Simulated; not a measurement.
# NH3, r2SCAN: a self-consistent calculation at fixed positions

Program: an electronic-structure code (development build), plane waves with its own PAW datasets. The system is an isolated atom, molecule or cluster in a periodic box.

## Input

Lengths are in Å, energies in eV and positions fractional. Keys for the starting density, mixing and convergence are left out.

```yaml
crystal:
  lattice:
    - [10.104638, 0.0, 0.0]
    - [0.0, 9.316806, 0.0]
    - [0.0, 0.0, 10.3254]
  atoms:
    - { symbol: "N", position: [0.47328265, 0.468306869, 0.50720358] }
    - { symbol: H, position: [0.431794189, 0.531693131, 0.577437759] }
    - { symbol: H, position: [0.568205811, 0.483138653, 0.516736295] }
    - { symbol: H, position: [0.438301011, 0.53066767, 0.422562241] }
kpoints:
  mp_grid: { grid: [1, 1, 1], shift: [0.0, 0.0, 0.0] }
magnetization:
  spin_polarized: false
scf:
  occupations: { method: fixed }
  lower_state_search: "off"
hamiltonian:
  pseudopotentials: { kind: paw }
  xc: r2scan
basis:
  ecutwfc: 500
```

## Result

- Free energy: -433.4167 eV per cell, -108.3542 eV per atom (its zero depends on the PAW datasets)
- Valence electrons: 8
- k-points at the start of the run: 1
- Spin: not polarised

Electrons near each atom are the smooth valence density's integral over a sphere (radii in Å: N 1.02, H 0.66). The spheres may overlap, only waves up to 11 Å⁻¹ are summed, and the values aren't ionic charges.

| Atom | Electrons |
|---|---|
| N 1 | 5.40 |
| H 2 | 0.96 |
| H 3 | 1.05 |
| H 4 | 0.82 |

Long-wave Fourier components of the smooth valence density, as its integral over the cell times exp(-iG·r), in electrons:

| h k l | d, Å | Re | Im |
|---|---|---|---|
| 0 0 1 | 10.325 | -7.52 | 0.32 |
| 1 0 0 | 10.105 | -7.42 | -1.21 |
| 0 1 0 | 9.317 | -7.44 | -0.87 |
| 1 0 1 | 7.222 | 7.01 | 0.81 |
| 1 0 -1 | 7.222 | 6.96 | 1.39 |
| 0 1 1 | 6.917 | 7.05 | 0.57 |
| 0 1 -1 | 6.917 | 6.94 | 1.16 |
| 1 1 0 | 6.850 | 6.84 | 1.95 |
| 1 -1 0 | 6.850 | 6.98 | 0.29 |
| 1 1 1 | 5.708 | -6.51 | -1.57 |
| 1 1 -1 | 5.708 | -6.36 | -2.11 |
| 1 -1 1 | 5.708 | -6.55 | 0.08 |
| 1 -1 -1 | 5.708 | -6.61 | -0.47 |
| 0 0 2 | 5.163 | 6.27 | -0.57 |

This state isn't known to be the ground state.
